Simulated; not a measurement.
# LiSi3Pd, PBE: a self-consistent calculation at fixed positions

Program: an electronic-structure code (development build), plane waves with its own PAW datasets. The cell is strained, with displaced atoms. It was generated, and needn't be a real material.

## Input

Lengths are in Å, energies in eV and positions fractional. Keys for the starting density, mixing and convergence are left out.

```yaml
crystal:
  lattice:
    - [-0.007689, 4.14307, 0.022411]
    - [4.154895, -0.007689, -0.000262]
    - [2.073936, 2.039201, -5.192758]
  atoms:
    - { symbol: Li, position: [0.651541, 0.659834, 0.709292] }
    - { symbol: Si, position: [0.728179, 0.325277, 0.505119] }
    - { symbol: Si, position: [0.211161, 0.79334, 0.523484] }
    - { symbol: Pd, position: [0.026555, 0.048811, 0.993268] }
    - { symbol: Si, position: [0.37249, 0.353057, 0.256965] }
kpoints:
  mp_grid: { grid: [5, 5, 4], shift: [0.0, 0.5, 0.0] }
magnetization:
  spin_polarized: false
scf:
  occupations: { method: fermi_dirac }
  lower_state_search: "off"
hamiltonian:
  pseudopotentials: { kind: paw }
  xc: pbe
basis:
  ecutwfc: 420
```

## Result

- Free energy: -9081.8767 eV per cell, -1816.3753 eV per atom (its zero depends on the PAW datasets)
- Energy extrapolated to zero smearing: -9081.8280 eV per cell
- Valence electrons: 33
- k-points at the start of the run: 51
- Spin: not polarised

Electrons near each atom are the smooth valence density's integral over a sphere (radii in Å: Li 1.40, Si 1.40, Pd 1.40). The spheres may overlap, only waves up to 11 Å⁻¹ are summed, and the values aren't ionic charges.

| Atom | Electrons |
|---|---|
| Li 1 | 3.42 |
| Si 2 | 3.23 |
| Si 3 | 3.26 |
| Pd 4 | 16.91 |
| Si 5 | 3.33 |

Long-wave Fourier components of the smooth valence density, as its integral over the cell times exp(-iG·r), in electrons:

| h k l | d, Å | Re | Im |
|---|---|---|---|
| 0 0 1 | 5.204 | 9.52 | 0.91 |
| 1 0 0 | 3.864 | 11.2 | -1.78 |
| 0 1 1 | 3.859 | 10.5 | -4.13 |
| 0 1 0 | 3.859 | 10.5 | -3.66 |
| 1 0 1 | 3.835 | 11.0 | -2.05 |
| 1 -1 0 | 2.939 | 12.5 | 0.44 |
| 1 1 1 | 2.928 | 11.3 | -4.38 |
| 1 0 -1 | 2.674 | 12.4 | -2.12 |
| 0 1 2 | 2.663 | 12.4 | -2.57 |
| 0 1 -1 | 2.663 | 12.4 | -3.42 |
| 1 0 2 | 2.646 | 12.5 | -1.24 |
| 0 0 2 | 2.602 | 9.39 | -0.08 |
| 1 -1 -1 | 2.568 | 10.6 | 0.65 |
| 1 1 0 | 2.560 | 9.24 | -5.87 |

This state isn't known to be the ground state.
